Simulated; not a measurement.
# FSnCu2, PBE +U: a self-consistent calculation at fixed positions

Program: an electronic-structure code (development build), plane waves with its own PAW datasets. The cell is a known structure type with other elements put in, then strained and with its atoms displaced. It was generated, and needn't be a real material.

## Input

Lengths are in Å, energies in eV and positions fractional. Keys for the starting density, mixing and convergence are left out.

```yaml
crystal:
  lattice:
    - [0.00238, 3.0668, 3.114151]
    - [3.105552, -0.006156, 3.122687]
    - [3.103024, 3.072808, -0.003627]
  atoms:
    - { symbol: F, position: [0.491644, 0.485938, 0.519016] }
    - { symbol: Sn, position: [0.995084, 0.017214, 0.001019] }
    - { symbol: Cu, position: [0.288609, 0.23314, 0.254837] }
    - { symbol: Cu, position: [0.763056, 0.729825, 0.744354] }
kpoints:
  mp_grid: { grid: [5, 5, 5], shift: [0.5, 0.0, 0.5] }
magnetization:
  spin_polarized: true
scf:
  occupations: { method: cold, width: 0.1152 }
hamiltonian:
  pseudopotentials: { kind: paw }
  xc: pbe
  hubbard:
    projectors: all-electron-ortho-atomic
    sites: [{ species: Cu, l: d, u_eff: 1.22 }]
basis:
  ecutwfc: 420
```

## Result

- Free energy: -20080.3940 eV per cell, -5020.0985 eV per atom (its zero depends on the PAW datasets)
- Energy extrapolated to zero smearing: -20080.3931 eV per cell
- Valence electrons: 59
- k-points at the start of the run: 63
- Spin: collinear, with every site's spin moment under 0.01 μB

Electrons near each atom are the smooth valence density's integral over a sphere (radii in Å: F 0.96, Sn 1.40, Cu 1.40). The spheres may overlap, only waves up to 11 Å⁻¹ are summed, and the values aren't ionic charges.

| Atom | Electrons |
|---|---|
| F 1 | 6.60 |
| Sn 2 | 12.26 |
| Cu 3 | 18.41 |
| Cu 4 | 18.41 |

Long-wave Fourier components of the smooth valence density, as its integral over the cell times exp(-iG·r), in electrons:

| h k l | d, Å | Re | Im |
|---|---|---|---|
| 0 1 0 | 3.584 | 3.00 | -1.57 |
| 0 0 1 | 3.581 | 2.36 | 0.64 |
| 1 1 1 | 3.575 | 7.17 | -1.06 |
| 1 0 0 | 3.571 | 0.86 | 0.40 |
| 1 1 0 | 3.120 | -15.5 | 1.47 |
| 0 1 1 | 3.103 | -15.4 | -4.65 |
| 1 0 1 | 3.073 | -15.0 | 4.50 |
| 1 2 1 | 2.202 | 34.4 | 1.14 |
| 1 0 -1 | 2.199 | 34.3 | -3.04 |
| 0 1 -1 | 2.194 | 34.4 | 3.09 |
| 2 1 1 | 2.185 | 33.5 | -4.85 |
| 1 -1 0 | 2.183 | 33.5 | -6.04 |
| 1 1 2 | 2.183 | 34.2 | -1.94 |
| 1 2 0 | 1.881 | 3.27 | -1.55 |

This state isn't known to be the ground state.
